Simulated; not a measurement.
# Cu4Si2Mg2S8, PBE: a self-consistent calculation at fixed positions

Program: an electronic-structure code (development build), plane waves with its own PAW datasets. The cell is strained, with displaced atoms. It was generated, and needn't be a real material.

## Input

Lengths are in Å, energies in eV and positions fractional. Keys for the starting density, mixing and convergence are left out.

```yaml
crystal:
  lattice:
    - [7.305059, 0.118066, 0.134207]
    - [0.100659, 6.419134, -0.06388]
    - [0.109648, -0.061215, 6.221335]
  atoms:
    - { symbol: Cu, position: [0.253041, 0.170785, 0.485838] }
    - { symbol: Cu, position: [0.253716, 0.815784, 0.989006] }
    - { symbol: Cu, position: [0.743553, 0.182714, 0.498013] }
    - { symbol: Cu, position: [0.748531, 0.818449, 0.013482] }
    - { symbol: Si, position: [0.0084, 0.317711, 0.994365] }
    - { symbol: Si, position: [0.514409, 0.676447, 0.504505] }
    - { symbol: Mg, position: [0.012898, 0.650956, 0.491631] }
    - { symbol: Mg, position: [0.500671, 0.348849, 0.003073] }
    - { symbol: S, position: [0.210688, 0.168306, 0.128194] }
    - { symbol: S, position: [0.269183, 0.837477, 0.621625] }
    - { symbol: S, position: [0.764298, 0.173361, 0.134043] }
    - { symbol: S, position: [0.733538, 0.823788, 0.627472] }
    - { symbol: S, position: [0.006566, 0.307756, 0.641695] }
    - { symbol: S, position: [0.496648, 0.696982, 0.163833] }
    - { symbol: S, position: [0.999112, 0.642099, 0.109702] }
    - { symbol: S, position: [0.50369, 0.361264, 0.604443] }
kpoints:
  mp_grid: { grid: [3, 3, 3], shift: [0.0, 0.0, 0.5] }
magnetization:
  spin_polarized: false
scf:
  occupations: { method: fermi_dirac }
  lower_state_search: "off"
hamiltonian:
  pseudopotentials: { kind: paw }
  xc: pbe
basis:
  ecutwfc: 420
```

## Result

- Free energy: -38846.8237 eV per cell, -2427.9265 eV per atom (its zero depends on the PAW datasets)
- Energy extrapolated to zero smearing: -38846.8236 eV per cell
- Valence electrons: 152
- k-points at the start of the run: 14
- Spin: not polarised

Electrons near each atom are the smooth valence density's integral over a sphere (radii in Å: Cu 1.40, Si 1.40, Mg 1.40, S 1.32). The spheres may overlap, only waves up to 11 Å⁻¹ are summed, and the values aren't ionic charges.

| Atom | Electrons |
|---|---|
| Cu 1 | 18.87 |
| Cu 2 | 18.75 |
| Cu 3 | 18.86 |
| Cu 4 | 18.79 |
| Si 5 | 4.18 |
| Si 6 | 4.21 |
| Mg 7 | 9.22 |
| Mg 8 | 9.09 |
| S 9 | 5.70 |
| S 10 | 5.58 |
| S 11 | 5.54 |
| S 12 | 5.59 |
| S 13 | 5.62 |
| S 14 | 5.66 |
| S 15 | 5.59 |
| S 16 | 5.64 |

Long-wave Fourier components of the smooth valence density, as its integral over the cell times exp(-iG·r), in electrons:

| h k l | d, Å | Re | Im |
|---|---|---|---|
| 1 0 0 | 7.299 | -1.09 | -0.59 |
| 0 1 0 | 6.416 | 17.2 | 0.65 |
| 0 0 1 | 6.217 | -0.98 | -3.35 |
| 1 1 0 | 4.898 | 0.51 | 5.19 |
| 1 0 1 | 4.821 | -6.66 | 0.09 |
| 1 -1 0 | 4.743 | -1.33 | -7.13 |
| 1 0 -1 | 4.650 | -9.52 | 0.70 |
| 0 1 -1 | 4.512 | 0.19 | 43.0 |
| 0 1 1 | 4.419 | -1.98 | 41.6 |
| 1 1 1 | 3.864 | 6.22 | 3.01 |
| 1 -1 1 | 3.844 | 7.56 | -0.10 |
| 1 1 -1 | 3.831 | 4.81 | -3.08 |
| 1 -1 -1 | 3.702 | 6.63 | 4.83 |
| 2 0 0 | 3.649 | -44.1 | -3.20 |

This state isn't known to be the ground state.
